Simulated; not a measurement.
# Ca4Si6Ag2, r2SCAN: a self-consistent calculation at fixed positions

Program: an electronic-structure code (development build), plane waves with its own PAW datasets. The cell matches entry 1509769 of the Crystallography Open Database, at 1.025 times its volume per atom.

## Input

Lengths are in Å, energies in eV and positions fractional. Keys for the starting density, mixing and convergence are left out.

```yaml
crystal:
  lattice:
    - [-4.192155, 7.255478, 0.0]
    - [4.192155, 0.0, 4.359034]
    - [4.192155, 7.255478, 0.0]
  atoms:
    - { symbol: Ca, position: [0.24885, 0.4977, 0.75115] }
    - { symbol: Ca, position: [0.75115, 0.5023, 0.24885] }
    - { symbol: Ca, position: [0.25, 0.5, 0.25] }
    - { symbol: Ca, position: [0.75, 0.5, 0.75] }
    - { symbol: Si, position: [0.83667, 0.0, 0.32473] }
    - { symbol: Si, position: [0.16333, 0.0, 0.67527] }
    - { symbol: Si, position: [0.67527, 0.0, 0.16333] }
    - { symbol: Si, position: [0.32473, 0.0, 0.83667] }
    - { symbol: Si, position: [0.1618, 0.0, 0.1618] }
    - { symbol: Si, position: [0.8382, 0.0, 0.8382] }
    - { symbol: Ag, position: [0.66668, 0.0, 0.66668] }
    - { symbol: Ag, position: [0.33332, 0.0, 0.33332] }
kpoints:
  mp_grid: { grid: [3, 4, 3], shift: [0.5, 0.5, 0.5] }
magnetization:
  spin_polarized: false
scf:
  occupations: { method: fermi_dirac }
  lower_state_search: "off"
hamiltonian:
  pseudopotentials: { kind: paw }
  xc: r2scan
basis:
  ecutwfc: 500
```

## Result

- Free energy: -26335.1735 eV per cell, -2194.5978 eV per atom (its zero depends on the PAW datasets)
- Energy extrapolated to zero smearing: -26335.1389 eV per cell
- Valence electrons: 102
- k-points at the start of the run: 12
- Spin: not polarised

Electrons near each atom are the smooth valence density's integral over a sphere (radii in Å: Ca 1.40, Si 1.40, Ag 1.40). The spheres may overlap, only waves up to 11 Å⁻¹ are summed, and the values aren't ionic charges.

| Atom | Electrons |
|---|---|
| Ca 1 | 8.40 |
| Ca 2 | 8.40 |
| Ca 3 | 8.36 |
| Ca 4 | 8.36 |
| Si 5 | 3.46 |
| Si 6 | 3.46 |
| Si 7 | 3.46 |
| Si 8 | 3.46 |
| Si 9 | 3.46 |
| Si 10 | 3.46 |
| Ag 11 | 18.30 |
| Ag 12 | 18.30 |

Long-wave Fourier components of the smooth valence density, as its integral over the cell times exp(-iG·r), in electrons:

| h k l | d, Å | Re | Im |
|---|---|---|---|
| 1 0 1 | 7.255 | -13.6 | 0.00 |
| 0 0 1 | 5.579 | -13.3 | 0.00 |
| 0 1 1 | 5.579 | -13.3 | 0.00 |
| 1 0 0 | 5.579 | -13.3 | 0.00 |
| 1 -1 0 | 5.579 | -13.3 | 0.00 |
| 0 1 0 | 4.359 | 15.5 | 0.00 |
| 1 -1 -1 | 4.192 | 26.2 | 0.00 |
| 1 0 2 | 3.776 | 25.5 | 0.00 |
| 1 1 2 | 3.776 | 25.5 | 0.00 |
| 2 0 1 | 3.776 | 25.5 | 0.00 |
| 2 -1 1 | 3.776 | 25.5 | 0.00 |
| 1 -1 1 | 3.736 | -12.4 | 0.00 |
| 1 1 1 | 3.736 | -12.4 | 0.00 |
| 0 1 2 | 3.630 | 6.22 | 0.00 |

This state isn't known to be the ground state.
